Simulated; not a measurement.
# Pd3Sn, a composed functional: a self-consistent calculation at fixed positions

Program: an electronic-structure code (development build), plane waves with its own PAW datasets. The cell is strained, with displaced atoms. It was generated, and needn't be a real material.

## Input

Lengths are in Å, energies in eV and positions fractional. Keys for the starting density, mixing and convergence are left out.

```yaml
crystal:
  lattice:
    - [4.088544, 0.029659, -0.037009]
    - [0.029659, 3.915719, 0.035485]
    - [-0.037009, 0.035485, 3.956594]
  atoms:
    - { symbol: Pd, position: [0.51998, 0.514499, 0.020625] }
    - { symbol: Pd, position: [0.97874, 0.504153, 0.511768] }
    - { symbol: Pd, position: [0.498311, 0.97998, 0.505515] }
    - { symbol: Sn, position: [0.003879, 0.012302, 0.011226] }
kpoints:
  mp_grid: { grid: [5, 5, 5], shift: [0.0, 0.5, 0.0] }
magnetization:
  spin_polarized: false
scf:
  occupations: { method: fermi_dirac }
  lower_state_search: "off"
hamiltonian:
  pseudopotentials: { kind: paw }
  xc:
    exchange: { pbe: { weight: 1.0, kappa: 0.494, mu: 0.2222 } }
    correlation: lda
basis:
  ecutwfc: 420
```

## Result

- Free energy: -27127.1909 eV per cell, -6781.7977 eV per atom (its zero depends on the PAW datasets)
- Energy extrapolated to zero smearing: -27127.1745 eV per cell
- Valence electrons: 68
- k-points at the start of the run: 63
- Spin: not polarised

Electrons near each atom are the smooth valence density's integral over a sphere (radii in Å: Pd 1.40, Sn 1.40). The spheres may overlap, only waves up to 11 Å⁻¹ are summed, and the values aren't ionic charges.

| Atom | Electrons |
|---|---|
| Pd 1 | 17.47 |
| Pd 2 | 17.47 |
| Pd 3 | 17.46 |
| Sn 4 | 12.40 |

Long-wave Fourier components of the smooth valence density, as its integral over the cell times exp(-iG·r), in electrons:

| h k l | d, Å | Re | Im |
|---|---|---|---|
| 1 0 0 | 4.088 | -4.06 | 3.25 |
| 0 0 1 | 3.956 | -4.11 | -0.99 |
| 0 1 0 | 3.915 | -4.07 | 2.59 |
| 1 0 -1 | 2.869 | -3.21 | -1.49 |
| 1 1 0 | 2.849 | -3.56 | -5.94 |
| 1 0 1 | 2.817 | -3.05 | 1.16 |
| 0 1 1 | 2.808 | -3.21 | -0.82 |
| 1 -1 0 | 2.806 | -3.19 | -0.47 |
| 0 1 -1 | 2.757 | -3.21 | -1.68 |
| 1 -1 -1 | 2.317 | 33.1 | 3.00 |
| 1 1 1 | 2.312 | 32.7 | -2.92 |
| 1 1 -1 | 2.311 | 33.1 | 2.18 |
| 1 -1 1 | 2.261 | 32.2 | -2.11 |
| 2 0 0 | 2.044 | 27.9 | 0.02 |

This state isn't known to be the ground state.
